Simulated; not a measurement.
# Ge2Er2Co2, PBE: a self-consistent calculation at fixed positions

Program: an electronic-structure code (development build), plane waves with its own PAW datasets. The cell is a known structure type with other elements put in, at an estimated volume. It was generated, and needn't be a real material.

## Input

Lengths are in Å, energies in eV and positions fractional. Keys for the starting density, mixing and convergence are left out.

```yaml
crystal:
  lattice:
    - [4.029393, 0.0, 0.0]
    - [0.0, 4.029393, 0.0]
    - [0.0, 0.0, 6.603727]
  atoms:
    - { symbol: Ge, position: [0.0, 0.5, 0.81] }
    - { symbol: Ge, position: [0.5, 0.0, 0.19] }
    - { symbol: Er, position: [0.0, 0.5, 0.31] }
    - { symbol: Er, position: [0.5, 0.0, 0.69] }
    - { symbol: Co, position: [0.0, 0.0, 0.0] }
    - { symbol: Co, position: [0.5, 0.5, 0.0] }
kpoints:
  mp_grid: { grid: [5, 5, 3], shift: [0.5, 0.5, 0.0] }
magnetization:
  spin_polarized: false
scf:
  occupations: { method: fermi_dirac }
  lower_state_search: "off"
hamiltonian:
  pseudopotentials: { kind: paw }
  xc: pbe
basis:
  ecutwfc: 420
```

## Result

- Free energy: -43017.7567 eV per cell, -7169.6261 eV per atom (its zero depends on the PAW datasets)
- Energy extrapolated to zero smearing: -43017.1570 eV per cell
- Valence electrons: 106
- k-points at the start of the run: 12
- Spin: not polarised

Electrons near each atom are the smooth valence density's integral over a sphere (radii in Å: Ge 1.40, Er 1.40, Co 1.39). The spheres may overlap, only waves up to 11 Å⁻¹ are summed, and the values aren't ionic charges.

| Atom | Electrons |
|---|---|
| Ge 1 | 13.32 |
| Ge 2 | 13.32 |
| Er 3 | 19.98 |
| Er 4 | 19.98 |
| Co 5 | 16.96 |
| Co 6 | 16.96 |

Long-wave Fourier components of the smooth valence density, as the integral over the cell of the density times exp(-iG·r), in electrons:

| h k l | d, Å | Re | Im |
|---|---|---|---|
| 0 0 1 | 6.604 | 26.7 | 0.00 |
| 0 1 1 | 3.440 | 0.00 | 9.94 |
| 0 1 -1 | 3.440 | 0.00 | -9.94 |
| 1 0 1 | 3.440 | 0.00 | -9.94 |
| 1 0 -1 | 3.440 | 0.00 | 9.94 |
| 0 0 2 | 3.302 | -11.2 | 0.00 |
| 1 1 0 | 2.849 | -22.3 | 0.00 |
| 1 -1 0 | 2.849 | -22.3 | 0.00 |
| 1 1 1 | 2.616 | 26.6 | 0.00 |
| 1 1 -1 | 2.616 | 26.6 | 0.00 |
| 1 -1 1 | 2.616 | 26.6 | 0.00 |
| 1 -1 -1 | 2.616 | 26.6 | 0.00 |
| 0 1 2 | 2.554 | 0.00 | -29.7 |
| 0 1 -2 | 2.554 | 0.00 | 29.7 |

This state isn't known to be the ground state. Spin polarisation was switched off, and a magnetic state may lie much lower.
